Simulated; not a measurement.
# Cl6Zr2, a composed functional: a self-consistent calculation at fixed positions

Program: an electronic-structure code (development build), plane waves with its own PAW datasets. The cell is a known structure type with other elements put in, at an estimated volume. It was generated, and needn't be a real material.

## Input

Lengths are in Å, energies in eV and positions fractional. Keys for the starting density, mixing and convergence are left out.

```yaml
crystal:
  lattice:
    - [6.304457, 0.0, 0.0]
    - [-3.152228, 5.459826, 0.0]
    - [-3.152228, 1.819942, 6.01073]
  atoms:
    - { symbol: Cl, position: [0.7233, 0.9217, 0.2355] }
    - { symbol: Cl, position: [0.0783, 0.5661, 0.2355] }
    - { symbol: Cl, position: [0.4339, 0.2767, 0.2355] }
    - { symbol: Cl, position: [0.2767, 0.0783, 0.7645] }
    - { symbol: Cl, position: [0.9217, 0.4339, 0.7645] }
    - { symbol: Cl, position: [0.5661, 0.7233, 0.7645] }
    - { symbol: Zr, position: [0.33339, 0.66661, 0.00017] }
    - { symbol: Zr, position: [0.66661, 0.33339, 0.99983] }
kpoints:
  mp_grid: { grid: [4, 4, 3], shift: [0.0, 0.0, 0.5] }
magnetization:
  spin_polarized: false
scf:
  occupations: { method: fermi_dirac, width: 0.0494 }
  lower_state_search: "off"
hamiltonian:
  pseudopotentials: { kind: paw }
  xc: { exchange: { rpw86: 0.19, rpbe: 0.81 }, correlation: pbe }
basis:
  ecutwfc: 420
```

## Result

- Free energy: -14919.4926 eV per cell, -1864.9366 eV per atom (its zero depends on the PAW datasets)
- Energy extrapolated to zero smearing: -14919.4595 eV per cell
- Valence electrons: 66
- k-points at the start of the run: 26
- Spin: not polarised

Electrons near each atom are the smooth valence density's integral over a sphere (radii in Å: Cl 1.28, Zr 1.40). The spheres may overlap, only waves up to 11 Å⁻¹ are summed, and the values aren't ionic charges.

| Atom | Electrons |
|---|---|
| Cl 1 | 6.32 |
| Cl 2 | 6.32 |
| Cl 3 | 6.32 |
| Cl 4 | 6.32 |
| Cl 5 | 6.32 |
| Cl 6 | 6.32 |
| Zr 7 | 10.16 |
| Zr 8 | 10.16 |

Long-wave Fourier components of the smooth valence density, as the integral over the cell of the density times exp(-iG·r), in electrons:

| h k l | d, Å | Re | Im |
|---|---|---|---|
| 0 0 1 | 6.011 | 22.5 | 0.00 |
| 0 1 0 | 5.226 | -11.3 | 0.00 |
| 1 0 0 | 5.226 | -11.3 | 0.00 |
| 1 -1 -1 | 5.226 | -11.3 | 0.00 |
| 1 -1 0 | 4.670 | -9.83 | 0.00 |
| 0 1 1 | 4.670 | -9.83 | 0.00 |
| 1 0 -1 | 4.670 | -9.83 | 0.00 |
| 0 1 -1 | 3.476 | -6.07 | 0.00 |
| 1 0 1 | 3.476 | -6.07 | 0.00 |
| 1 -1 -2 | 3.476 | -6.07 | 0.00 |
| 1 -2 -1 | 3.152 | 1.43 | 0.00 |
| 2 -1 -1 | 3.152 | 1.43 | 0.00 |
| 1 1 0 | 3.152 | 1.43 | 0.00 |
| 0 1 2 | 3.009 | -4.61 | 0.00 |

This state isn't known to be the ground state.
